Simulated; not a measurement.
# MnS, PBE +U: a self-consistent calculation at fixed positions

Program: an electronic-structure code (development build), plane waves with its own PAW datasets. The cell is a known structure type with other elements put in, at an estimated volume. It was generated, and needn't be a real material.

## Input

Lengths are in Å, energies in eV and positions fractional. Keys for the starting density, mixing and convergence are left out.

```yaml
crystal:
  lattice:
    - [0.0, 2.84044207, 2.84044207]
    - [2.84044207, 0.0, 2.84044207]
    - [2.84044207, 2.84044207, 0.0]
  atoms:
    - { symbol: Mn, position: [0.0, 0.0, 0.0], spin: 5.0 }
    - { symbol: S, position: [0.25, 0.25, 0.25] }
kpoints:
  mp_grid: { grid: [6, 6, 6], shift: [0.0, 0.0, 0.0] }
magnetization:
  spin_polarized: true
scf:
  occupations: { method: fermi_dirac }
hamiltonian:
  pseudopotentials: { kind: paw }
  xc: pbe
  hubbard:
    projectors: all-electron-ortho-atomic
    sites: [{ species: Mn, l: d, u_eff: 6.09 }]
basis:
  ecutwfc: 420
```

## Result

- Free energy: -4800.9548 eV per cell, -2400.4774 eV per atom (its zero depends on the PAW datasets)
- Energy extrapolated to zero smearing: -4800.9547 eV per cell
- Valence electrons: 21
- k-points at the start of the run: 16
- Spin: collinear
- Total spin moment of the cell: about 5.0 μB

Electrons near each atom are the smooth valence density's integral over a sphere (radii in Å: Mn 1.40, S 1.32). The spheres may overlap, only waves up to 11 Å⁻¹ are summed, and the values aren't ionic charges. The spin moments are the program's own, from other spheres that don't overlap.

| Atom | Electrons | Spin moment, μB |
|---|---|---|
| Mn 1 | 13.93 | 4.44 |
| S 2 | 5.49 | 0.01 |

Eigenvalues of the Hubbard occupation matrices (spin up; spin down):

- Mn 1 3d: 0.99 0.99 0.99 1.00 1.00; 0.02 0.02 0.06 0.06 0.06

Long-wave Fourier components of the smooth valence density, as its integral over the cell times exp(-iG·r), in electrons:

| h k l | d, Å | Re | Im |
|---|---|---|---|
| 0 0 1 | 3.280 | 10.8 | -3.12 |
| 0 1 0 | 3.280 | 10.8 | -3.12 |
| 1 0 0 | 3.280 | 10.8 | -3.12 |
| 1 1 1 | 3.280 | 10.8 | 3.12 |
| 0 1 1 | 2.840 | 7.54 | 0.00 |
| 1 0 1 | 2.840 | 7.54 | 0.00 |
| 1 1 0 | 2.840 | 7.54 | 0.00 |
| 0 1 -1 | 2.009 | 8.40 | 0.00 |
| 1 0 -1 | 2.009 | 8.40 | 0.00 |
| 1 1 2 | 2.009 | 8.40 | 0.00 |
| 1 2 1 | 2.009 | 8.40 | 0.00 |
| 1 -1 0 | 2.009 | 8.40 | 0.00 |
| 2 1 1 | 2.009 | 8.40 | 0.00 |
| 0 1 2 | 1.713 | 6.34 | 0.23 |

This state isn't known to be the ground state.
